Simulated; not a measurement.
# BaK2Cr2, LDA with spin-orbit coupling: a self-consistent calculation at fixed positions

Program: an electronic-structure code (development build), plane waves with its own PAW datasets. The cell is a known structure type with other elements put in, at an estimated volume. It was generated, and needn't be a real material.

## Input

Lengths are in Å, energies in eV and positions fractional. Keys for the starting density, mixing and convergence are left out.

```yaml
crystal:
  lattice:
    - [0.0, 4.345061, 0.0]
    - [4.345061, 0.0, 0.0]
    - [2.172531, 2.172531, -7.141214]
  atoms:
    - { symbol: Ba, position: [0.0, 0.0, 0.0] }
    - { symbol: K, position: [0.3542, 0.3542, 0.2916] }
    - { symbol: K, position: [0.6458, 0.6458, 0.7084] }
    - { symbol: Cr, position: [0.75, 0.25, 0.5], spin: 3, spin_axis: [0.27946, 0.27946, -0.91859] }
    - { symbol: Cr, position: [0.25, 0.75, 0.5], spin: -3, spin_axis: [0.27946, 0.27946, -0.91859] }
kpoints:
  mp_grid: { grid: [4, 4, 3], shift: [0.5, 0.5, 0.5] }
magnetization:
  noncollinear: true
  spin_orbit: true
scf:
  occupations: { method: gaussian, width: 0.0216 }
hamiltonian:
  pseudopotentials: { kind: paw_fr }
  xc: lda
basis:
  ecutwfc: 420
```

## Result

- Free energy: -15413.9466 eV per cell, -3082.7893 eV per atom (its zero depends on the PAW datasets)
- Energy extrapolated to zero smearing: -15413.9462 eV per cell
- Valence electrons: 56
- k-points at the start of the run: 30
- Spin: spinor wavefunctions
- Total spin moment of the cell: about (0.0, 0.0, 0.0) μB

Electrons near each atom are the smooth valence density's integral over a sphere (radii in Å: Ba 1.40, K 1.40, Cr 1.40). The spheres may overlap, only waves up to 11 Å⁻¹ are summed, and the values aren't ionic charges. The spin moments are the program's own, under a smooth weight round each atom that overlaps its neighbours', so an atom can show some of a neighbour's spin and they needn't add up to the total.

| Atom | Electrons | Spin moment (x, y, z), μB |
|---|---|---|
| Ba 1 | 7.37 | 0.00, 0.00, 0.00 |
| K 2 | 8.18 | 0.00, 0.00, 0.00 |
| K 3 | 8.18 | 0.00, 0.00, 0.00 |
| Cr 4 | 13.11 | 2.35, 2.35, -0.33 |
| Cr 5 | 13.11 | -2.35, -2.35, 0.33 |

Long-wave Fourier components of the smooth valence density, as its integral over the cell times exp(-iG·r), in electrons:

| h k l | d, Å | Re | Im |
|---|---|---|---|
| 0 0 1 | 7.141 | -22.0 | 0.00 |
| 0 1 1 | 4.157 | -2.31 | 0.00 |
| 1 0 1 | 4.157 | -2.31 | 0.00 |
| 0 1 0 | 4.157 | -2.31 | 0.00 |
| 1 0 0 | 4.157 | -2.31 | 0.00 |
| 0 0 2 | 3.571 | 15.4 | 0.00 |
| 0 1 2 | 3.209 | 13.5 | 0.00 |
| 1 0 2 | 3.209 | 13.5 | 0.00 |
| 0 1 -1 | 3.209 | 13.5 | 0.00 |
| 1 0 -1 | 3.209 | 13.5 | 0.00 |
| 1 -1 0 | 3.072 | -5.34 | 0.00 |
| 1 1 1 | 3.072 | -5.34 | 0.00 |
| 1 1 2 | 2.822 | 18.5 | 0.00 |
| 1 -1 1 | 2.822 | 18.5 | 0.00 |

This state isn't known to be the ground state.
